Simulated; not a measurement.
# MnTlF3, RPBE: a self-consistent calculation at fixed positions

Program: an electronic-structure code (development build), plane waves with its own PAW datasets. The cell is a known structure type with other elements put in, then strained and with its atoms displaced. It was generated, and needn't be a real material.

## Input

Lengths are in Å, energies in eV and positions fractional. Keys for the starting density, mixing and convergence are left out.

```yaml
crystal:
  lattice:
    - [3.775544, 0.069216, -0.233011]
    - [0.069216, 4.020742, 0.085764]
    - [-0.233011, 0.085764, 4.04083]
  atoms:
    - { symbol: Mn, position: [0.987797, 0.035219, 0.00113] }
    - { symbol: Tl, position: [0.467702, 0.538336, 0.494346] }
    - { symbol: F, position: [0.517143, 0.008593, 0.037561] }
    - { symbol: F, position: [0.993773, 0.504847, 0.023363] }
    - { symbol: F, position: [0.030177, 0.014994, 0.463837] }
kpoints:
  mp_grid: { grid: [5, 5, 5], shift: [0.5, 0.5, 0.0] }
magnetization:
  spin_polarized: true
  magnetic_field: 142.48
scf:
  occupations: { method: fermi_dirac }
hamiltonian:
  pseudopotentials: { kind: paw }
  xc: rpbe
basis:
  ecutwfc: 420
```

## Result

- Free energy: -17793.8657 eV per cell, -3558.7731 eV per atom (its zero depends on the PAW datasets)
- Energy extrapolated to zero smearing: -17793.8612 eV per cell
- Valence electrons: 49
- k-points at the start of the run: 63
- Spin: collinear
- Total spin moment of the cell: about 5.0 μB

Electrons near each atom are the smooth valence density's integral over a sphere (radii in Å: Mn 1.40, Tl 1.40, F 0.96). The spheres may overlap, only waves up to 11 Å⁻¹ are summed, and the values aren't ionic charges. The spin moments are the program's own, from other spheres that don't overlap.

| Atom | Electrons | Spin moment, μB |
|---|---|---|
| Mn 1 | 15.28 | 3.73 |
| Tl 2 | 11.26 | 0.01 |
| F 3 | 6.84 | 0.10 |
| F 4 | 6.80 | 0.09 |
| F 5 | 6.80 | 0.09 |

Long-wave Fourier components of the smooth valence density, as its integral over the cell times exp(-iG·r), in electrons:

| h k l | d, Å | Re | Im |
|---|---|---|---|
| 0 0 1 | 4.016 | 9.04 | -4.09 |
| 0 1 0 | 4.016 | 9.05 | -1.23 |
| 1 0 0 | 3.754 | 9.17 | -1.03 |
| 1 0 -1 | 2.923 | 11.8 | 4.48 |
| 0 1 1 | 2.907 | 11.0 | -4.99 |
| 1 1 0 | 2.798 | 10.8 | -2.37 |
| 0 1 -1 | 2.777 | 10.8 | -1.79 |
| 1 -1 0 | 2.690 | 9.67 | 4.87 |
| 1 0 1 | 2.591 | 10.4 | 2.96 |
| 1 -1 -1 | 2.366 | -9.98 | 0.26 |
| 1 1 -1 | 2.360 | -9.80 | 0.38 |
| 1 1 1 | 2.236 | -9.40 | 1.36 |
| 1 -1 1 | 2.123 | -8.65 | 1.36 |
| 0 0 2 | 2.008 | 22.6 | -1.06 |

This state isn't known to be the ground state.
